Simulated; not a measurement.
# Yb2B2O6, r2SCAN: a self-consistent calculation at fixed positions

Program: an electronic-structure code (development build), plane waves with its own PAW datasets. The cell is strained, with displaced atoms. It was generated, and needn't be a real material.

## Input

Lengths are in Å, energies in eV and positions fractional. Keys for the starting density, mixing and convergence are left out.

```yaml
crystal:
  lattice:
    - [2.295524, 4.402438, -0.144585]
    - [-2.602067, 4.579421, -0.194308]
    - [0.157097, -3.210049, 5.374034]
  atoms:
    - { symbol: Yb, position: [0.01551, 0.975493, 0.983866] }
    - { symbol: Yb, position: [0.507083, 0.493738, 0.497128] }
    - { symbol: B, position: [0.262386, 0.245419, 0.754608] }
    - { symbol: B, position: [0.746454, 0.750061, 0.237744] }
    - { symbol: O, position: [0.528329, 0.246171, 0.742348] }
    - { symbol: O, position: [0.960758, 0.539984, 0.773193] }
    - { symbol: O, position: [0.25893, 0.993118, 0.761015] }
    - { symbol: O, position: [0.493574, 0.743968, 0.25025] }
    - { symbol: O, position: [0.032457, 0.488459, 0.245503] }
    - { symbol: O, position: [0.764858, 0.006887, 0.248149] }
kpoints:
  mp_grid: { grid: [5, 4, 4], shift: [0.5, 0.0, 0.5] }
magnetization:
  spin_polarized: false
scf:
  occupations: { method: fermi_dirac }
  lower_state_search: standard
hamiltonian:
  pseudopotentials: { kind: paw }
  xc: r2scan
basis:
  ecutwfc: 500
```

## Result

- Free energy: -31349.9730 eV per cell, -3134.9973 eV per atom (its zero depends on the PAW datasets)
- Energy extrapolated to zero smearing: -31349.7500 eV per cell
- Valence electrons: 90
- k-points at the start of the run: 40
- Spin: not polarised

Electrons near each atom are the smooth valence density's integral over a sphere (radii in Å: Yb 1.40, B 1.15, O 0.95). The spheres may overlap, only waves up to 11 Å⁻¹ are summed, and the values aren't ionic charges.

| Atom | Electrons |
|---|---|
| Yb 1 | 22.05 |
| Yb 2 | 22.07 |
| B 3 | 5.15 |
| B 4 | 5.81 |
| O 5 | 5.91 |
| O 6 | 5.91 |
| O 7 | 5.93 |
| O 8 | 5.96 |
| O 9 | 5.95 |
| O 10 | 5.90 |

Long-wave Fourier components of the smooth valence density, as the integral over the cell of the density times exp(-iG·r), in electrons:

| h k l | d, Å | Re | Im |
|---|---|---|---|
| 0 0 1 | 5.249 | 1.27 | 1.60 |
| 1 1 -1 | 4.392 | -1.77 | -0.58 |
| 0 1 0 | 4.197 | -0.04 | 3.13 |
| 1 0 0 | 4.009 | -0.21 | -0.05 |
| 0 1 -1 | 3.945 | 25.2 | 1.32 |
| 1 1 0 | 3.765 | 25.1 | 1.59 |
| 1 0 -1 | 3.719 | 27.3 | -3.99 |
| 1 1 -2 | 3.076 | 41.5 | -2.63 |
| 0 1 1 | 2.865 | 40.0 | 5.81 |
| 1 0 1 | 2.832 | 40.3 | -1.20 |
| 0 1 -2 | 2.632 | 0.27 | -1.05 |
| 1 2 -1 | 2.627 | 22.1 | 2.29 |
| 0 0 2 | 2.624 | 3.24 | 4.53 |
| 1 0 -2 | 2.540 | -0.89 | -5.12 |

This state isn't known to be the ground state.
